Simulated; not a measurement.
# P2NdNi2, r2SCAN: a self-consistent calculation at fixed positions

Program: an electronic-structure code (development build), plane waves with its own PAW datasets. The cell is a known structure type with other elements put in, at an estimated volume. It was generated, and needn't be a real material.

## Input

Lengths are in Å, energies in eV and positions fractional. Keys for the starting density, mixing and convergence are left out.

```yaml
crystal:
  lattice:
    - [0.0, 3.930961, 0.0]
    - [3.930961, 0.0, 0.0]
    - [1.965481, 1.965481, -4.724609]
  symmetry: { detect: false, time_reversal: true }
  atoms:
    - { symbol: P, position: [0.376, 0.376, 0.248] }
    - { symbol: P, position: [0.624, 0.624, 0.752] }
    - { symbol: Nd, position: [0.0, 0.0, 0.0], spin: 3.0 }
    - { symbol: Ni, position: [0.75, 0.25, 0.5], spin: 2.0 }
    - { symbol: Ni, position: [0.25, 0.75, 0.5], spin: -2.0 }
kpoints:
  mp_grid: { grid: [5, 5, 4], shift: [0.0, 0.0, 0.5] }
magnetization:
  spin_polarized: true
scf:
  occupations: { method: fermi_dirac, width: 0.0168 }
hamiltonian:
  pseudopotentials: { kind: paw }
  xc: r2scan
basis:
  ecutwfc: 500
```

## Result

- Free energy: -20559.5268 eV per cell, -4111.9054 eV per atom (its zero depends on the PAW datasets)
- Energy extrapolated to zero smearing: -20559.5257 eV per cell
- Valence electrons: 60
- k-points at the start of the run: 50
- Spin: collinear
- Total spin moment of the cell: about 3.0 μB

Electrons near each atom are the smooth valence density's integral over a sphere (radii in Å: P 1.39, Nd 1.40, Ni 1.38). The spheres may overlap, only waves up to 11 Å⁻¹ are summed, and the values aren't ionic charges. The spin moments are the program's own, from other spheres that don't overlap.

| Atom | Electrons | Spin moment, μB |
|---|---|---|
| P 1 | 4.98 | -0.02 |
| P 2 | 4.98 | -0.02 |
| Nd 3 | 11.63 | 3.08 |
| Ni 4 | 18.12 | -0.06 |
| Ni 5 | 18.12 | -0.06 |

Long-wave Fourier components of the smooth valence density, as its integral over the cell times exp(-iG·r), in electrons:

| h k l | d, Å | Re | Im |
|---|---|---|---|
| 0 0 1 | 4.725 | -21.9 | 0.00 |
| 0 1 1 | 3.629 | 4.55 | 0.00 |
| 1 0 1 | 3.629 | 4.55 | 0.00 |
| 0 1 0 | 3.629 | 4.55 | 0.00 |
| 1 0 0 | 3.629 | 4.55 | 0.00 |
| 1 -1 0 | 2.780 | -17.5 | 0.00 |
| 1 1 1 | 2.780 | -17.5 | 0.00 |
| 0 1 2 | 2.458 | 6.27 | 0.00 |
| 1 0 2 | 2.458 | 6.27 | 0.00 |
| 0 1 -1 | 2.458 | 6.27 | 0.00 |
| 1 0 -1 | 2.458 | 6.27 | 0.00 |
| 1 1 2 | 2.396 | 28.7 | 0.00 |
| 1 -1 1 | 2.396 | 28.7 | 0.00 |
| 1 -1 -1 | 2.396 | 28.7 | 0.00 |

This state isn't known to be the ground state. An open f shell has many self-consistent states, and a run often ends in a higher one.
